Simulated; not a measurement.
# NbPt3, r2SCAN: a self-consistent calculation at fixed positions

Program: an electronic-structure code (development build), plane waves with its own PAW datasets. The cell is a known structure type with other elements put in, at an estimated volume. It was generated, and needn't be a real material.

## Input

Lengths are in Å, energies in eV and positions fractional. Keys for the starting density, mixing and convergence are left out.

```yaml
crystal:
  lattice:
    - [3.87056397, 0.0, 0.0]
    - [0.0, 3.87056397, 0.0]
    - [0.0, 0.0, 3.87056397]
  atoms:
    - { symbol: Nb, position: [0.0, 0.0, 0.0] }
    - { symbol: Pt, position: [0.0, 0.5, 0.5] }
    - { symbol: Pt, position: [0.5, 0.0, 0.5] }
    - { symbol: Pt, position: [0.5, 0.5, 0.0] }
kpoints:
  mp_grid: { grid: [5, 5, 5], shift: [0.0, 0.0, 0.0] }
magnetization:
  spin_polarized: false
scf:
  occupations: { method: fermi_dirac }
  lower_state_search: "off"
hamiltonian:
  pseudopotentials: { kind: paw }
  xc: r2scan
basis:
  ecutwfc: 500
```

## Result

- Free energy: -42175.9377 eV per cell, -10543.9844 eV per atom (its zero depends on the PAW datasets)
- Energy extrapolated to zero smearing: -42175.8656 eV per cell
- Valence electrons: 67
- k-points at the start of the run: 10
- Spin: not polarised

Electrons near each atom are the smooth valence density's integral over a sphere (radii in Å: Nb 1.40, Pt 1.40). The spheres may overlap, only waves up to 11 Å⁻¹ are summed, and the values aren't ionic charges.

| Atom | Electrons |
|---|---|
| Nb 1 | 11.55 |
| Pt 2 | 17.38 |
| Pt 3 | 17.38 |
| Pt 4 | 17.38 |

Long-wave Fourier components of the smooth valence density, as the integral over the cell of the density times exp(-iG·r), in electrons:

| h k l | d, Å | Re | Im |
|---|---|---|---|
| 0 0 1 | 3.871 | -4.62 | 0.00 |
| 0 1 0 | 3.871 | -4.62 | 0.00 |
| 1 0 0 | 3.871 | -4.62 | 0.00 |
| 0 1 1 | 2.737 | -3.89 | 0.00 |
| 0 1 -1 | 2.737 | -3.89 | 0.00 |
| 1 0 1 | 2.737 | -3.89 | 0.00 |
| 1 0 -1 | 2.737 | -3.89 | 0.00 |
| 1 1 0 | 2.737 | -3.89 | 0.00 |
| 1 -1 0 | 2.737 | -3.89 | 0.00 |
| 1 1 1 | 2.235 | 27.4 | 0.00 |
| 1 1 -1 | 2.235 | 27.4 | 0.00 |
| 1 -1 1 | 2.235 | 27.4 | 0.00 |
| 1 -1 -1 | 2.235 | 27.4 | 0.00 |
| 0 0 2 | 1.935 | 21.4 | 0.00 |

This state isn't known to be the ground state.
